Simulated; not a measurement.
# Pb4Al2F10, a composed functional: a self-consistent calculation at fixed positions

Program: an electronic-structure code (development build), plane waves with its own PAW datasets. The cell is a known structure type with other elements put in, at an estimated volume. It was generated, and needn't be a real material.

## Input

Lengths are in Å, energies in eV and positions fractional. Keys for the starting density, mixing and convergence are left out.

```yaml
crystal:
  lattice:
    - [0.0, 5.623252, 0.0]
    - [3.583216, -2.811626, 5.360875]
    - [3.83215, 2.811626, -5.360875]
  atoms:
    - { symbol: Pb, position: [0.34399, 0.68034, 0.00216] }
    - { symbol: Pb, position: [0.66581, 0.81966, 0.49784] }
    - { symbol: Pb, position: [0.65601, 0.31966, 0.99784] }
    - { symbol: Pb, position: [0.33419, 0.18034, 0.50216] }
    - { symbol: Al, position: [0.0, 0.0, 0.0] }
    - { symbol: Al, position: [0.0, 0.5, 0.5] }
    - { symbol: F, position: [0.239, 0.0143, 0.1309] }
    - { symbol: F, position: [0.3556, 0.4857, 0.3691] }
    - { symbol: F, position: [0.761, 0.9857, 0.8691] }
    - { symbol: F, position: [0.6444, 0.5143, 0.6309] }
    - { symbol: F, position: [0.7227, 0.8026, 0.128] }
    - { symbol: F, position: [0.0481, 0.6974, 0.372] }
    - { symbol: F, position: [0.2773, 0.1974, 0.872] }
    - { symbol: F, position: [0.9519, 0.3026, 0.628] }
    - { symbol: F, position: [0.1256, 0.75, 0.75] }
    - { symbol: F, position: [0.8744, 0.25, 0.25] }
kpoints:
  mp_grid: { grid: [4, 3, 3], shift: [0.5, 0.0, 0.0] }
magnetization:
  spin_polarized: false
scf:
  occupations: { method: cold, width: 0.024 }
  lower_state_search: "off"
hamiltonian:
  pseudopotentials: { kind: paw }
  xc: { exchange: r2scan, correlation: pbe }
basis:
  ecutwfc: 500
```

## Result

- Free energy: -56863.0598 eV per cell, -3553.9412 eV per atom (its zero depends on the PAW datasets)
- Energy extrapolated to zero smearing: -56863.0596 eV per cell
- Valence electrons: 132
- k-points at the start of the run: 18
- Spin: not polarised

Electrons near each atom are the smooth valence density's integral over a sphere (radii in Å: Pb 1.40, Al 1.40, F 0.96). The spheres may overlap, only waves up to 11 Å⁻¹ are summed, and the values aren't ionic charges.

| Atom | Electrons |
|---|---|
| Pb 1 | 11.93 |
| Pb 2 | 11.93 |
| Pb 3 | 11.93 |
| Pb 4 | 11.93 |
| Al 5 | 3.37 |
| Al 6 | 3.37 |
| F 7 | 6.81 |
| F 8 | 6.81 |
| F 9 | 6.81 |
| F 10 | 6.81 |
| F 11 | 6.80 |
| F 12 | 6.80 |
| F 13 | 6.80 |
| F 14 | 6.80 |
| F 15 | 6.79 |
| F 16 | 6.79 |

Long-wave Fourier components of the smooth valence density, as its integral over the cell times exp(-iG·r), in electrons:

| h k l | d, Å | Re | Im |
|---|---|---|---|
| 0 1 -1 | 5.361 | 4.05 | 0.00 |
| 1 -1 1 | 4.980 | -7.82 | 0.00 |
| 1 0 0 | 4.980 | -7.84 | 0.00 |
| 1 -1 0 | 4.480 | 6.12 | 0.00 |
| 1 0 1 | 4.480 | -6.12 | 0.00 |
| 0 1 1 | 3.707 | 10.9 | 0.00 |
| 1 0 -1 | 3.462 | -3.32 | 0.00 |
| 1 -1 2 | 3.462 | 3.32 | 0.00 |
| 1 -2 1 | 3.414 | -2.08 | 0.00 |
| 1 1 0 | 3.414 | 2.08 | 0.00 |
| 0 0 2 | 3.083 | 18.1 | 0.00 |
| 0 2 0 | 3.016 | -24.9 | 0.00 |
| 1 1 -1 | 3.016 | 19.0 | 0.00 |
| 1 -2 2 | 3.016 | 18.9 | 0.00 |

This state isn't known to be the ground state.
